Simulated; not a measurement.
# IrZr, a composed functional: a self-consistent calculation at fixed positions

Program: an electronic-structure code (development build), plane waves with its own PAW datasets. The cell is a known structure type with other elements put in, at an estimated volume. It was generated, and needn't be a real material.

## Input

Lengths are in Å, energies in eV and positions fractional. Keys for the starting density, mixing and convergence are left out.

```yaml
crystal:
  lattice:
    - [3.13191, 0.0, 0.0]
    - [0.0, 3.13191, 0.0]
    - [0.0, 0.0, 3.13191]
  atoms:
    - { symbol: Ir, position: [0.5, 0.5, 0.5] }
    - { symbol: Zr, position: [0.0, 0.0, 0.0] }
kpoints:
  mp_grid: { grid: [4, 4, 4], shift: [0, 0, 0] }
magnetization:
  spin_polarized: false
scf:
  occupations: { method: methfessel_paxton, width: 0.0298 }
hamiltonian:
  pseudopotentials: { kind: paw }
  xc: { exchange: pbe, correlation: pbe, exx: { coeff: 0.051 } }
basis:
  ecutwfc: 420
```

## Result

The hybrid ran on the mesh above. Its free energy and density were then corrected to a 6×6×6 mesh, by adding the change that a PBE run showed between the two meshes.

- Free energy: -16120.2305 eV per cell, -8060.1152 eV per atom (its zero depends on the PAW datasets)
- Valence electrons: 29
- k-points at the start of the run: 10
- Spin: not polarised

Electrons near each atom are the smooth valence density's integral over a sphere (radii in Å: Ir 1.40, Zr 1.40). The spheres may overlap, only waves up to 11 Å⁻¹ are summed, and the values aren't ionic charges.

| Atom | Electrons |
|---|---|
| Ir 1 | 16.36 |
| Zr 2 | 10.55 |

Long-wave Fourier components of the smooth valence density, as its integral over the cell times exp(-iG·r), in electrons:

| h k l | d, Å | Re | Im |
|---|---|---|---|
| 0 0 1 | 3.132 | -4.15 | 0.00 |
| 0 1 0 | 3.132 | -4.15 | 0.00 |
| 1 0 0 | 3.132 | -4.15 | 0.00 |
| 0 1 1 | 2.215 | 10.6 | 0.00 |
| 0 1 -1 | 2.215 | 10.6 | 0.00 |
| 1 0 1 | 2.215 | 10.6 | 0.00 |
| 1 0 -1 | 2.215 | 10.6 | 0.00 |
| 1 1 0 | 2.215 | 10.6 | 0.00 |
| 1 -1 0 | 2.215 | 10.6 | 0.00 |
| 1 1 1 | 1.808 | -2.04 | 0.00 |
| 1 1 -1 | 1.808 | -2.04 | 0.00 |
| 1 -1 1 | 1.808 | -2.04 | 0.00 |
| 1 -1 -1 | 1.808 | -2.04 | 0.00 |
| 0 0 2 | 1.566 | 4.86 | 0.00 |

This state isn't known to be the ground state.
